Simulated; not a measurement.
# O2H4I6K2, PBE: a self-consistent calculation at fixed positions

Program: an electronic-structure code (development build), plane waves with its own PAW datasets. The cell is a crystal's, with a point defect. It was generated, and needn't be a real material.

## Input

Lengths are in Å, energies in eV and positions fractional. Keys for the starting density, mixing and convergence are left out.

```yaml
crystal:
  lattice:
    - [4.708527, -0.144669, 0.023834]
    - [-0.313996, 9.975855, -0.165971]
    - [0.366282, -0.152715, 8.775364]
  atoms:
    - { symbol: O, position: [0.363851, 0.795901, 0.377205] }
    - { symbol: H, position: [0.886207, 0.204733, 0.887169] }
    - { symbol: H, position: [0.376992, 0.652202, 0.328429] }
    - { symbol: H, position: [0.860179, 0.343108, 0.837302] }
    - { symbol: I, position: [0.388948, 0.025348, 0.004529] }
    - { symbol: I, position: [0.905602, 0.96658, 0.498729] }
    - { symbol: H, position: [0.375955, 0.739671, 0.29944] }
    - { symbol: O, position: [0.931719, 0.251984, 0.7809] }
    - { symbol: I, position: [0.958316, 0.462811, 0.40845] }
    - { symbol: I, position: [0.428173, 0.547537, 0.894869] }
    - { symbol: K, position: [0.919094, 0.757296, 0.122228] }
    - { symbol: K, position: [0.401494, 0.249496, 0.630129] }
    - { symbol: I, position: [0.162617, 0.250878, 0.202822] }
    - { symbol: I, position: [0.659244, 0.774298, 0.700165] }
kpoints:
  mp_grid: { grid: [4, 2, 2], shift: [0.0, 0.5, 0.0] }
magnetization:
  spin_polarized: false
scf:
  occupations: { method: cold, width: 0.0215 }
  lower_state_search: "off"
hamiltonian:
  pseudopotentials: { kind: paw }
  xc: pbe
basis:
  ecutwfc: 420
```

## Result

- Free energy: -49352.5589 eV per cell, -3525.1828 eV per atom (its zero depends on the PAW datasets)
- Energy extrapolated to zero smearing: -49352.5589 eV per cell
- Valence electrons: 136
- k-points at the start of the run: 8
- Spin: not polarised

Electrons near each atom are the smooth valence density's integral over a sphere (radii in Å: O 0.95, H 0.66, I 1.40, K 1.40). The spheres may overlap, only waves up to 11 Å⁻¹ are summed, and the values aren't ionic charges.

| Atom | Electrons |
|---|---|
| O 1 | 5.75 |
| H 2 | 0.83 |
| H 3 | 0.57 |
| H 4 | 0.80 |
| I 5 | 15.04 |
| I 6 | 15.04 |
| H 7 | 1.45 |
| O 8 | 5.80 |
| I 9 | 15.03 |
| I 10 | 15.07 |
| K 11 | 7.79 |
| K 12 | 7.82 |
| I 13 | 14.98 |
| I 14 | 14.99 |

Long-wave Fourier components of the smooth valence density, as its integral over the cell times exp(-iG·r), in electrons:

| h k l | d, Å | Re | Im |
|---|---|---|---|
| 0 1 0 | 9.958 | 4.19 | 1.44 |
| 0 0 1 | 8.770 | -3.43 | 2.14 |
| 0 1 -1 | 6.690 | 9.90 | -3.62 |
| 0 1 1 | 6.478 | -10.8 | -4.39 |
| 0 2 0 | 4.979 | -3.13 | 7.18 |
| 1 0 0 | 4.697 | 3.13 | -6.23 |
| 0 2 -1 | 4.391 | -4.39 | -20.7 |
| 0 0 2 | 4.385 | 7.11 | 5.78 |
| 1 -1 0 | 4.351 | 19.2 | 16.9 |
| 0 2 1 | 4.271 | 6.56 | -23.7 |
| 1 0 1 | 4.221 | -40.8 | -45.2 |
| 1 1 0 | 4.152 | -22.6 | -12.9 |
| 1 0 -1 | 4.065 | -6.54 | 5.25 |
| 0 1 -2 | 4.062 | 19.4 | 29.2 |

This state isn't known to be the ground state.
